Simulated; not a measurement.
# S4CdBe2, PBE: a self-consistent calculation at fixed positions

Program: an electronic-structure code (development build), plane waves with its own PAW datasets. The cell is a known structure type with other elements put in, at an estimated volume, with no exact symmetry. It was generated, and needn't be a real material.

## Input

Lengths are in Å, energies in eV and positions fractional. Keys for the starting density, mixing and convergence are left out.

```yaml
crystal:
  lattice:
    - [0.05220895, 5.36686971, 0.04735631]
    - [5.59264007, 0.05220895, -0.04855274]
    - [2.86745184, 2.66562123, -5.06127518]
  atoms:
    - { symbol: S, position: [0.348036, 0.37742, 0.732688] }
    - { symbol: S, position: [0.627221, 0.136125, 0.274249] }
    - { symbol: S, position: [0.886846, 0.866998, 0.742932] }
    - { symbol: S, position: [0.068896, 0.62599, 0.285172] }
    - { symbol: Cd, position: [0.479791, 0.488807, 0.016068] }
    - { symbol: Be, position: [0.722506, 0.21111, 0.525045] }
    - { symbol: Be, position: [0.981228, 0.006391, 0.002128] }
kpoints:
  mp_grid: { grid: [4, 4, 4], shift: [0.5, 0.0, 0.5] }
magnetization:
  spin_polarized: false
scf:
  occupations: { method: fermi_dirac }
  lower_state_search: "off"
hamiltonian:
  pseudopotentials: { kind: paw }
  xc: pbe
basis:
  ecutwfc: 420
```

## Result

- Free energy: -12049.9616 eV per cell, -1721.4231 eV per atom (its zero depends on the PAW datasets)
- Energy extrapolated to zero smearing: -12049.8631 eV per cell
- Valence electrons: 48
- k-points at the start of the run: 32
- Spin: not polarised

Electrons near each atom are the smooth valence density's integral over a sphere (radii in Å: S 1.32, Cd 1.40, Be 1.31). The spheres may overlap, only waves up to 11 Å⁻¹ are summed, and the values aren't ionic charges.

| Atom | Electrons |
|---|---|
| S 1 | 5.18 |
| S 2 | 5.34 |
| S 3 | 5.23 |
| S 4 | 5.15 |
| Cd 5 | 18.93 |
| Be 6 | 1.86 |
| Be 7 | 1.63 |

Long-wave Fourier components of the smooth valence density, as its integral over the cell times exp(-iG·r), in electrons:

| h k l | d, Å | Re | Im |
|---|---|---|---|
| 0 0 1 | 5.059 | 14.5 | -1.41 |
| 0 1 1 | 4.931 | -15.8 | 1.58 |
| 0 1 0 | 4.857 | -15.8 | -2.30 |
| 1 0 0 | 4.776 | -14.0 | -0.32 |
| 1 0 1 | 4.706 | -13.8 | -1.28 |
| 1 1 1 | 3.909 | 15.3 | -0.15 |
| 1 -1 0 | 3.834 | 15.4 | -0.21 |
| 1 1 0 | 3.094 | 13.4 | 13.7 |
| 1 -1 -1 | 3.093 | 16.4 | -8.17 |
| 1 1 2 | 3.093 | 14.6 | -10.6 |
| 1 -1 1 | 3.020 | 13.8 | 9.72 |
| 0 1 2 | 2.911 | -12.9 | 1.35 |
| 1 0 -1 | 2.879 | -13.5 | -3.21 |
| 0 1 -1 | 2.866 | -12.1 | -1.84 |

This state isn't known to be the ground state.
